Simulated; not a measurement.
# Ge4Ca2Hf4, a composed functional: a self-consistent calculation at fixed positions

Program: an electronic-structure code (development build), plane waves with its own PAW datasets. The cell is a known structure type with other elements put in, at an estimated volume. It was generated, and needn't be a real material.

## Input

Lengths are in Å, energies in eV and positions fractional. Keys for the starting density, mixing and convergence are left out.

```yaml
crystal:
  lattice:
    - [4.336563, 0.0, 0.0]
    - [0.0, 4.336563, 0.0]
    - [0.0, 0.0, 10.70117]
  atoms:
    - { symbol: Ge, position: [0.25, 0.25, 0.368] }
    - { symbol: Ge, position: [0.75, 0.75, 0.632] }
    - { symbol: Ca, position: [0.25, 0.25, 0.749] }
    - { symbol: Ca, position: [0.75, 0.75, 0.251] }
    - { symbol: Hf, position: [0.25, 0.25, 0.108] }
    - { symbol: Hf, position: [0.75, 0.75, 0.892] }
    - { symbol: Ge, position: [0.75, 0.25, 0.0] }
    - { symbol: Ge, position: [0.25, 0.75, 0.0] }
    - { symbol: Hf, position: [0.75, 0.25, 0.5] }
    - { symbol: Hf, position: [0.25, 0.75, 0.5] }
kpoints:
  mp_grid: { grid: [4, 4, 2], shift: [0.0, 0.0, 0.5] }
magnetization:
  spin_polarized: false
scf:
  occupations: { method: fermi_dirac }
  lower_state_search: "off"
hamiltonian:
  pseudopotentials: { kind: paw }
  xc: { exchange: r2scan, correlation: pbe }
basis:
  ecutwfc: 500
```

## Result

- Free energy: -83777.0562 eV per cell, -8377.7056 eV per atom (its zero depends on the PAW datasets)
- Energy extrapolated to zero smearing: -83776.9523 eV per cell
- Valence electrons: 180
- k-points at the start of the run: 6
- Spin: not polarised

Electrons near each atom are the smooth valence density's integral over a sphere (radii in Å: Ge 1.40, Ca 1.40, Hf 1.40). The spheres may overlap, only waves up to 11 Å⁻¹ are summed, and the values aren't ionic charges.

| Atom | Electrons |
|---|---|
| Ge 1 | 13.49 |
| Ge 2 | 13.49 |
| Ca 3 | 8.45 |
| Ca 4 | 8.45 |
| Hf 5 | 24.40 |
| Hf 6 | 24.40 |
| Ge 7 | 13.69 |
| Ge 8 | 13.69 |
| Hf 9 | 24.25 |
| Hf 10 | 24.25 |

Long-wave Fourier components of the smooth valence density, as its integral over the cell times exp(-iG·r), in electrons:

| h k l | d, Å | Re | Im |
|---|---|---|---|
| 0 0 1 | 10.701 | -2.51 | 0.00 |
| 0 0 2 | 5.351 | 61.3 | 0.00 |
| 0 1 1 | 4.019 | -28.5 | 0.00 |
| 0 1 -1 | 4.019 | 28.5 | 0.00 |
| 1 0 1 | 4.019 | -28.5 | 0.00 |
| 1 0 -1 | 4.019 | 28.5 | 0.00 |
| 0 0 3 | 3.567 | -17.1 | 0.00 |
| 0 1 2 | 3.369 | -16.1 | 0.00 |
| 0 1 -2 | 3.369 | 16.1 | 0.00 |
| 1 0 2 | 3.369 | -16.1 | 0.00 |
| 1 0 -2 | 3.369 | 16.1 | 0.00 |
| 1 1 0 | 3.066 | -11.5 | 0.00 |
| 1 -1 0 | 3.066 | 11.5 | 0.00 |
| 1 1 1 | 2.948 | -28.6 | 0.00 |

This state isn't known to be the ground state.
